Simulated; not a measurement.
# Se2Ho2, r2SCAN: a self-consistent calculation at fixed positions

Program: an electronic-structure code (development build), plane waves with its own PAW datasets. The cell is strained, with displaced atoms. It was generated, and needn't be a real material.

## Input

Lengths are in Å, energies in eV and positions fractional. Keys for the starting density, mixing and convergence are left out.

```yaml
crystal:
  lattice:
    - [-2.809068, -0.006502, 2.918506]
    - [2.767635, 0.112871, 2.877073]
    - [0.119373, 5.544741, 0.10637]
  atoms:
    - { symbol: Se, position: [0.002926, 0.986288, 0.497274] }
    - { symbol: Se, position: [0.498294, 0.485394, 0.991053] }
    - { symbol: Ho, position: [0.013522, 0.997695, 0.996252] }
    - { symbol: Ho, position: [0.488952, 0.501251, 0.497166] }
kpoints:
  mp_grid: { grid: [5, 5, 3], shift: [0.0, 0.5, 0.0] }
magnetization:
  spin_polarized: false
scf:
  occupations: { method: fermi_dirac }
  lower_state_search: standard
hamiltonian:
  pseudopotentials: { kind: paw }
  xc: r2scan
basis:
  ecutwfc: 500
```

## Result

- Free energy: -33620.9063 eV per cell, -8405.2266 eV per atom (its zero depends on the PAW datasets)
- Energy extrapolated to zero smearing: -33620.5375 eV per cell
- Valence electrons: 74
- k-points at the start of the run: 38
- Spin: not polarised

Electrons near each atom are the smooth valence density's integral over a sphere (radii in Å: Se 1.40, Ho 1.40). The spheres may overlap, only waves up to 11 Å⁻¹ are summed, and the values aren't ionic charges.

| Atom | Electrons |
|---|---|
| Se 1 | 15.34 |
| Se 2 | 15.34 |
| Ho 3 | 19.03 |
| Ho 4 | 19.04 |

Long-wave Fourier components of the smooth valence density, as its integral over the cell times exp(-iG·r), in electrons:

| h k l | d, Å | Re | Im |
|---|---|---|---|
| 0 0 1 | 5.538 | -0.02 | 0.66 |
| 1 0 0 | 4.048 | -0.02 | -2.87 |
| 0 1 0 | 3.984 | 0.00 | 0.29 |
| 0 1 1 | 3.325 | 5.84 | -2.25 |
| 1 0 -1 | 3.276 | 5.54 | 0.13 |
| 1 0 1 | 3.260 | 5.55 | -0.39 |
| 0 1 -1 | 3.150 | 5.53 | -1.68 |
| 1 1 0 | 2.896 | 47.9 | 1.70 |
| 1 -1 0 | 2.786 | 46.4 | -2.22 |
| 0 0 2 | 2.769 | 46.3 | 2.58 |
| 1 1 1 | 2.607 | -0.07 | -0.82 |
| 1 -1 -1 | 2.533 | -0.09 | -2.32 |
| 1 1 -1 | 2.527 | -0.04 | -1.69 |
| 1 -1 1 | 2.447 | 0.05 | -1.39 |

This state isn't known to be the ground state.
